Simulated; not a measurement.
# SnLuPd2, PBE: a self-consistent calculation at fixed positions

Program: an electronic-structure code (development build), plane waves with its own PAW datasets. The cell matches entry 1522423 of the Crystallography Open Database, at 0.994 times its volume per atom.

## Input

Lengths are in Å, energies in eV and positions fractional. Keys for the starting density, mixing and convergence are left out.

```yaml
crystal:
  lattice:
    - [0.0, 3.316336, 3.316336]
    - [3.316336, 0.0, 3.316336]
    - [3.316336, 3.316336, 0.0]
  atoms:
    - { symbol: Sn, position: [0.5, 0.5, 0.5] }
    - { symbol: Lu, position: [0.0, 0.0, 0.0] }
    - { symbol: Pd, position: [0.25, 0.25, 0.25] }
    - { symbol: Pd, position: [0.75, 0.75, 0.75] }
kpoints:
  mp_grid: { grid: [5, 5, 5], shift: [0.0, 0.0, 0.0] }
magnetization:
  spin_polarized: false
scf:
  occupations: { method: gaussian, width: 0.0107 }
  lower_state_search: "off"
hamiltonian:
  pseudopotentials: { kind: paw }
  xc: pbe
basis:
  ecutwfc: 420
```

## Result

- Free energy: -34705.6760 eV per cell, -8676.4190 eV per atom (its zero depends on the PAW datasets)
- Energy extrapolated to zero smearing: -34705.6755 eV per cell
- Valence electrons: 75
- k-points at the start of the run: 10
- Spin: not polarised

Electrons near each atom are the smooth valence density's integral over a sphere (radii in Å: Sn 1.40, Lu 1.40, Pd 1.40). The spheres may overlap, only waves up to 11 Å⁻¹ are summed, and the values aren't ionic charges.

| Atom | Electrons |
|---|---|
| Sn 1 | 12.36 |
| Lu 2 | 23.01 |
| Pd 3 | 17.38 |
| Pd 4 | 17.38 |

Long-wave Fourier components of the smooth valence density, as its integral over the cell times exp(-iG·r), in electrons:

| h k l | d, Å | Re | Im |
|---|---|---|---|
| 0 0 1 | 3.829 | 9.64 | 0.00 |
| 0 1 0 | 3.829 | 9.64 | 0.00 |
| 1 0 0 | 3.829 | 9.64 | 0.00 |
| 1 1 1 | 3.829 | 9.64 | 0.00 |
| 0 1 1 | 3.316 | 1.86 | 0.00 |
| 1 0 1 | 3.316 | 1.86 | 0.00 |
| 1 1 0 | 3.316 | 1.86 | 0.00 |
| 0 1 -1 | 2.345 | 39.1 | 0.00 |
| 1 0 -1 | 2.345 | 39.1 | 0.00 |
| 1 1 2 | 2.345 | 39.1 | 0.00 |
| 1 2 1 | 2.345 | 39.1 | 0.00 |
| 1 -1 0 | 2.345 | 39.1 | 0.00 |
| 2 1 1 | 2.345 | 39.1 | 0.00 |
| 0 1 2 | 2.000 | 7.34 | 0.00 |

This state isn't known to be the ground state.
